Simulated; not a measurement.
# SrMg2Sb2, a composed functional: a self-consistent calculation at fixed positions

Program: an electronic-structure code (development build), plane waves with its own PAW datasets. The cell is a known structure type with other elements put in, at an estimated volume. It was generated, and needn't be a real material.

## Input

Lengths are in Å, energies in eV and positions fractional. Keys for the starting density, mixing and convergence are left out.

```yaml
crystal:
  lattice:
    - [4.672841, 0.0, 0.0]
    - [-2.33642, 4.0468, 0.0]
    - [0.0, 0.0, 7.600887]
  atoms:
    - { symbol: Sr, position: [0.0, 0.0, 0.0] }
    - { symbol: Mg, position: [0.3333, 0.6667, 0.6315] }
    - { symbol: Mg, position: [0.6667, 0.3333, 0.3685] }
    - { symbol: Sb, position: [0.3333, 0.6667, 0.246] }
    - { symbol: Sb, position: [0.6667, 0.3333, 0.754] }
kpoints:
  mp_grid: { grid: [3, 3, 1], shift: [0, 0, 0] }
magnetization:
  spin_polarized: false
scf:
  occupations: { method: fermi_dirac }
hamiltonian:
  pseudopotentials: { kind: paw }
  xc:
    exchange: pbe
    correlation: pbe
    exx: { coeff: 0.428, omega: 0.143 }
basis:
  ecutwfc: 420
```

## Result

The hybrid ran on the mesh above. Its free energy and density were then corrected to a 5×5×3 mesh, by adding the change that a PBE run showed between the two meshes.

- Free energy: -20385.8331 eV per cell, -4077.1666 eV per atom (its zero depends on the PAW datasets)
- Valence electrons: 60
- k-points at the start of the run: 4
- Spin: not polarised

Electrons near each atom are the smooth valence density's integral over a sphere (radii in Å: Sr 1.40, Mg 1.40, Sb 1.40). The spheres may overlap, only waves up to 11 Å⁻¹ are summed, and the values aren't ionic charges.

| Atom | Electrons |
|---|---|
| Sr 1 | 8.01 |
| Mg 2 | 8.88 |
| Mg 3 | 8.88 |
| Sb 4 | 13.32 |
| Sb 5 | 13.32 |

Long-wave Fourier components of the smooth valence density, as its integral over the cell times exp(-iG·r), in electrons:

| h k l | d, Å | Re | Im |
|---|---|---|---|
| 0 0 1 | 7.601 | -3.30 | 0.00 |
| 0 1 0 | 4.047 | -12.9 | 0.00 |
| 1 0 0 | 4.047 | -12.9 | 0.00 |
| 1 -1 0 | 4.047 | -12.9 | 0.00 |
| 0 0 2 | 3.800 | -16.7 | 0.00 |
| 0 1 1 | 3.572 | 18.5 | 0.00 |
| 0 1 -1 | 3.572 | 2.32 | 0.00 |
| 1 0 1 | 3.572 | 2.32 | 0.00 |
| 1 0 -1 | 3.572 | 18.5 | 0.00 |
| 1 -1 1 | 3.572 | 18.5 | 0.00 |
| 1 -1 -1 | 3.572 | 2.33 | 0.00 |
| 0 1 2 | 2.770 | 25.5 | 0.00 |
| 0 1 -2 | 2.770 | 0.53 | 0.00 |
| 1 0 2 | 2.770 | 0.53 | 0.00 |

This state isn't known to be the ground state.
